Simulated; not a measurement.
# Hg2Re6, a composed functional: a self-consistent calculation at fixed positions

Program: an electronic-structure code (development build), plane waves with its own PAW datasets. The cell is a known structure type with other elements put in, at an estimated volume. It was generated, and needn't be a real material.

## Input

Lengths are in Å, energies in eV and positions fractional. Keys for the starting density, mixing and convergence are left out.

```yaml
crystal:
  lattice:
    - [5.388535, 0.0, 0.0]
    - [0.0, 5.388535, 0.0]
    - [0.0, 0.0, 5.388535]
  atoms:
    - { symbol: Hg, position: [0.0, 0.0, 0.0] }
    - { symbol: Hg, position: [0.5, 0.5, 0.5] }
    - { symbol: Re, position: [0.25, 0.0, 0.5] }
    - { symbol: Re, position: [0.5, 0.75, 0.0] }
    - { symbol: Re, position: [0.75, 0.0, 0.5] }
    - { symbol: Re, position: [0.5, 0.25, 0.0] }
    - { symbol: Re, position: [0.0, 0.5, 0.75] }
    - { symbol: Re, position: [0.0, 0.5, 0.25] }
kpoints:
  mp_grid: { grid: [4, 4, 4], shift: [0.5, 0.5, 0.5] }
magnetization:
  spin_polarized: false
scf:
  occupations: { method: fermi_dirac, width: 0.0871 }
  lower_state_search: "off"
hamiltonian:
  pseudopotentials: { kind: paw }
  xc: { exchange: r2scan, correlation: pbe }
basis:
  ecutwfc: 500
```

## Result

- Free energy: -92912.6173 eV per cell, -11614.0772 eV per atom (its zero depends on the PAW datasets)
- Energy extrapolated to zero smearing: -92912.4990 eV per cell
- Valence electrons: 130
- k-points at the start of the run: 4
- Spin: not polarised

Electrons near each atom are the smooth valence density's integral over a sphere (radii in Å: Hg 1.40, Re 1.40). The spheres may overlap, only waves up to 11 Å⁻¹ are summed, and the values aren't ionic charges.

| Atom | Electrons |
|---|---|
| Hg 1 | 18.71 |
| Hg 2 | 18.71 |
| Re 3 | 13.24 |
| Re 4 | 13.24 |
| Re 5 | 13.24 |
| Re 6 | 13.24 |
| Re 7 | 13.24 |
| Re 8 | 13.24 |

Long-wave Fourier components of the smooth valence density, as its integral over the cell times exp(-iG·r), in electrons:

| h k l | d, Å | Re | Im |
|---|---|---|---|
| 0 1 1 | 3.810 | 9.20 | 0.00 |
| 0 1 -1 | 3.810 | 9.20 | 0.00 |
| 1 0 1 | 3.810 | 9.20 | 0.00 |
| 1 0 -1 | 3.810 | 9.20 | 0.00 |
| 1 1 0 | 3.810 | 9.20 | 0.00 |
| 1 -1 0 | 3.810 | 9.20 | 0.00 |
| 0 0 2 | 2.694 | 37.2 | 0.00 |
| 0 2 0 | 2.694 | 37.2 | 0.00 |
| 2 0 0 | 2.694 | 37.2 | 0.00 |
| 0 1 2 | 2.410 | 24.5 | 0.00 |
| 0 1 -2 | 2.410 | 24.5 | 0.00 |
| 0 2 1 | 2.410 | -24.5 | 0.00 |
| 0 2 -1 | 2.410 | -24.5 | 0.00 |
| 1 0 2 | 2.410 | -24.5 | 0.00 |

This state isn't known to be the ground state.
